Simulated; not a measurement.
# Ag6Se4Rb2, a composed functional: a self-consistent calculation at fixed positions

Program: an electronic-structure code (development build), plane waves with its own PAW datasets. The cell is disordered. It was generated, and needn't be a real material.

## Input

Lengths are in Å, energies in eV and positions fractional. Keys for the starting density, mixing and convergence are left out.

```yaml
crystal:
  lattice:
    - [7.031463, 0.641096, 1.707356]
    - [0.556774, 7.479886, -1.632257]
    - [-0.890032, 0.108333, 6.055406]
  atoms:
    - { symbol: Ag, position: [0.695092, 0.643275, 0.772359] }
    - { symbol: Ag, position: [0.527754, 0.933573, 0.257737] }
    - { symbol: Se, position: [0.238902, 0.15377, 0.052911] }
    - { symbol: Se, position: [0.559826, 0.005056, 0.818109] }
    - { symbol: Se, position: [0.758846, 0.263826, 0.963353] }
    - { symbol: Se, position: [0.163111, 0.890166, 0.531246] }
    - { symbol: Ag, position: [0.591735, 0.272804, 0.572651] }
    - { symbol: Ag, position: [0.910097, 0.069291, 0.257159] }
    - { symbol: Rb, position: [0.908164, 0.622045, 0.243278] }
    - { symbol: Rb, position: [0.11517, 0.344462, 0.649244] }
    - { symbol: Ag, position: [0.296414, 0.772659, 0.917057] }
    - { symbol: Ag, position: [0.440904, 0.59507, 0.421779] }
kpoints:
  mp_grid: { grid: [3, 3, 3], shift: [0.5, 0.0, 0.5] }
magnetization:
  spin_polarized: false
scf:
  occupations: { method: gaussian, width: 0.0128 }
  lower_state_search: "off"
hamiltonian:
  pseudopotentials: { kind: paw }
  xc:
    exchange: { pbe: { weight: 1.0, kappa: 0.774, mu: 0.2222 } }
    correlation: pbesol
basis:
  ecutwfc: 420
```

## Result

- Free energy: -74060.9391 eV per cell, -6171.7449 eV per atom (its zero depends on the PAW datasets)
- Energy extrapolated to zero smearing: -74060.9387 eV per cell
- Valence electrons: 196
- k-points at the start of the run: 14
- Spin: not polarised

Electrons near each atom are the smooth valence density's integral over a sphere (radii in Å: Ag 1.40, Se 1.40, Rb 1.40). The spheres may overlap, only waves up to 11 Å⁻¹ are summed, and the values aren't ionic charges.

| Atom | Electrons |
|---|---|
| Ag 1 | 17.92 |
| Ag 2 | 17.90 |
| Se 3 | 14.87 |
| Se 4 | 14.82 |
| Se 5 | 14.85 |
| Se 6 | 14.82 |
| Ag 7 | 17.94 |
| Ag 8 | 17.91 |
| Rb 9 | 7.48 |
| Rb 10 | 7.49 |
| Ag 11 | 17.89 |
| Ag 12 | 17.89 |

Long-wave Fourier components of the smooth valence density, as its integral over the cell times exp(-iG·r), in electrons:

| h k l | d, Å | Re | Im |
|---|---|---|---|
| 0 1 0 | 7.453 | 30.4 | 4.25 |
| 1 0 0 | 7.173 | -36.7 | 7.17 |
| 0 0 1 | 5.951 | 0.71 | 3.82 |
| 1 1 0 | 5.536 | 24.2 | -24.6 |
| 0 1 -1 | 5.234 | 19.1 | 12.3 |
| 1 0 1 | 4.871 | 2.08 | -13.8 |
| 1 -1 0 | 4.865 | -19.9 | 2.11 |
| 1 0 -1 | 4.335 | 12.8 | 17.1 |
| 1 -1 1 | 4.255 | 4.81 | -5.87 |
| 0 1 1 | 4.227 | 12.6 | -25.8 |
| 1 1 -1 | 4.200 | -26.1 | -12.0 |
| 1 1 1 | 3.920 | -17.7 | -21.1 |
| 0 2 0 | 3.727 | -10.5 | -18.0 |
| 2 0 0 | 3.586 | -5.37 | -16.4 |

This state isn't known to be the ground state.
